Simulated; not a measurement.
# O7In2Ge2, r2SCAN: a self-consistent calculation at fixed positions

Program: an electronic-structure code (development build), plane waves with its own PAW datasets. The cell is strained, with displaced atoms. It was generated, and needn't be a real material.

## Input

Lengths are in Å, energies in eV and positions fractional. Keys for the starting density, mixing and convergence are left out.

```yaml
crystal:
  lattice:
    - [-3.320998, 0.028262, 4.354796]
    - [1.055793, -4.853571, -0.010811]
    - [3.324418, -0.007905, 4.357381]
  atoms:
    - { symbol: O, position: [0.012555, 0.012475, 0.997042] }
    - { symbol: O, position: [0.604959, 0.784857, 0.405548] }
    - { symbol: O, position: [0.411325, 0.212472, 0.585753] }
    - { symbol: O, position: [0.914098, 0.282689, 0.415742] }
    - { symbol: O, position: [0.409856, 0.698874, 0.925667] }
    - { symbol: O, position: [0.085384, 0.722582, 0.583303] }
    - { symbol: O, position: [0.590763, 0.283412, 0.080388] }
    - { symbol: In, position: [0.308966, 0.506384, 0.310945] }
    - { symbol: In, position: [0.698502, 0.497634, 0.690857] }
    - { symbol: Ge, position: [0.763662, 0.096618, 0.246973] }
    - { symbol: Ge, position: [0.233708, 0.910977, 0.761462] }
kpoints:
  mp_grid: { grid: [4, 4, 4], shift: [0.0, 0.0, 0.5] }
magnetization:
  spin_polarized: false
scf:
  occupations: { method: fermi_dirac }
  lower_state_search: "off"
hamiltonian:
  pseudopotentials: { kind: paw }
  xc: r2scan
basis:
  ecutwfc: 500
```

## Result

- Free energy: -23811.0597 eV per cell, -2164.6418 eV per atom (its zero depends on the PAW datasets)
- Energy extrapolated to zero smearing: -23811.0597 eV per cell
- Valence electrons: 96
- k-points at the start of the run: 32
- Spin: not polarised

Electrons near each atom are the smooth valence density's integral over a sphere (radii in Å: O 0.95, In 1.40, Ge 1.40). The spheres may overlap, only waves up to 11 Å⁻¹ are summed, and the values aren't ionic charges.

| Atom | Electrons |
|---|---|
| O 1 | 5.90 |
| O 2 | 5.90 |
| O 3 | 5.88 |
| O 4 | 5.88 |
| O 5 | 5.77 |
| O 6 | 5.85 |
| O 7 | 5.80 |
| In 8 | 11.49 |
| In 9 | 11.50 |
| Ge 10 | 15.37 |
| Ge 11 | 15.25 |

Long-wave Fourier components of the smooth valence density, as its integral over the cell times exp(-iG·r), in electrons:

| h k l | d, Å | Re | Im |
|---|---|---|---|
| 0 0 1 | 5.207 | -10.1 | -0.36 |
| 1 0 0 | 5.198 | -8.19 | 0.24 |
| 0 1 0 | 4.848 | 2.28 | -0.75 |
| 1 0 1 | 4.356 | 13.5 | -0.49 |
| 1 -1 0 | 3.908 | -5.25 | -0.56 |
| 0 1 1 | 3.898 | -5.66 | 0.01 |
| 0 1 -1 | 3.278 | 23.4 | -0.32 |
| 1 1 0 | 3.268 | 26.2 | -0.53 |
| 1 -1 1 | 3.248 | 37.9 | 0.63 |
| 1 0 -1 | 3.243 | -14.2 | -1.88 |
| 1 1 1 | 3.233 | 36.5 | -1.42 |
| 1 -1 -1 | 3.016 | -31.3 | -0.42 |
| 1 0 2 | 2.652 | 8.50 | -0.59 |
| 2 0 1 | 2.649 | 11.7 | -0.74 |

This state isn't known to be the ground state.
